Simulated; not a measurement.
# H8Cl2N4Zn, PBE: a self-consistent calculation at fixed positions

Program: an electronic-structure code (development build), plane waves with its own PAW datasets. The cell is disordered. It was generated, and needn't be a real material.

## Input

Lengths are in Å, energies in eV and positions fractional. Keys for the starting density, mixing and convergence are left out.

```yaml
crystal:
  lattice:
    - [5.638072, -1.31143, 0.729081]
    - [0.008375, 5.445738, -0.324356]
    - [-0.158398, -0.29731, 5.179012]
  atoms:
    - { symbol: H, position: [0.602787, 0.944347, 0.550761] }
    - { symbol: H, position: [0.790435, 0.28066, 0.55626] }
    - { symbol: H, position: [0.142856, 0.606603, 0.597197] }
    - { symbol: H, position: [0.59658, 0.527126, 0.646416] }
    - { symbol: Cl, position: [0.40886, 0.663959, 0.250956] }
    - { symbol: Cl, position: [0.509262, 0.19623, 0.300969] }
    - { symbol: "N", position: [0.878567, 0.881596, 0.675355] }
    - { symbol: "N", position: [0.284263, 0.961757, 0.709804] }
    - { symbol: "N", position: [0.123796, 0.937825, 0.171615] }
    - { symbol: "N", position: [0.11283, 0.24084, 0.528473] }
    - { symbol: H, position: [0.979048, 0.120721, 0.969159] }
    - { symbol: H, position: [0.793908, 0.834749, 0.312622] }
    - { symbol: H, position: [0.933051, 0.606198, 0.4162] }
    - { symbol: H, position: [0.349491, 0.605112, 0.785473] }
    - { symbol: Zn, position: [0.863628, 0.504369, 0.965741] }
kpoints:
  mp_grid: { grid: [3, 4, 4], shift: [0.5, 0.0, 0.5] }
magnetization:
  spin_polarized: false
scf:
  occupations: { method: gaussian, width: 0.1591 }
  lower_state_search: "off"
hamiltonian:
  pseudopotentials: { kind: paw }
  xc: pbe
basis:
  ecutwfc: 420
```

## Result

- Free energy: -7111.6078 eV per cell, -474.1072 eV per atom (its zero depends on the PAW datasets)
- Energy extrapolated to zero smearing: -7111.5591 eV per cell
- Valence electrons: 54
- k-points at the start of the run: 24
- Spin: not polarised

Electrons near each atom are the smooth valence density's integral over a sphere (radii in Å: H 0.66, Cl 1.28, N 1.02, Zn 1.40). The spheres may overlap, only waves up to 11 Å⁻¹ are summed, and the values aren't ionic charges.

| Atom | Electrons |
|---|---|
| H 1 | 0.42 |
| H 2 | 0.43 |
| H 3 | 0.43 |
| H 4 | 0.45 |
| Cl 5 | 6.05 |
| Cl 6 | 6.02 |
| N 7 | 4.18 |
| N 8 | 4.12 |
| N 9 | 4.14 |
| N 10 | 4.13 |
| H 11 | 0.43 |
| H 12 | 0.41 |
| H 13 | 0.44 |
| H 14 | 0.42 |
| Zn 15 | 10.70 |

Long-wave Fourier components of the smooth valence density, as its integral over the cell times exp(-iG·r), in electrons:

| h k l | d, Å | Re | Im |
|---|---|---|---|
| 1 0 0 | 5.657 | 5.75 | -0.37 |
| 0 1 0 | 5.285 | -0.85 | 2.38 |
| 0 0 1 | 5.136 | 0.44 | -2.06 |
| 1 -1 0 | 4.373 | -1.93 | -10.1 |
| 1 0 1 | 3.973 | 1.63 | 14.8 |
| 0 1 -1 | 3.871 | -7.96 | 2.91 |
| 1 0 -1 | 3.653 | 8.35 | -1.48 |
| 1 -1 1 | 3.594 | -5.82 | -7.65 |
| 0 1 1 | 3.520 | -9.93 | 4.06 |
| 1 1 0 | 3.496 | -1.46 | -8.17 |
| 1 -1 -1 | 3.116 | -7.03 | -8.57 |
| 1 1 -1 | 2.905 | -4.01 | -1.84 |
| 1 1 1 | 2.876 | 1.62 | -10.7 |
| 2 0 0 | 2.829 | 1.25 | 8.92 |

This state isn't known to be the ground state.
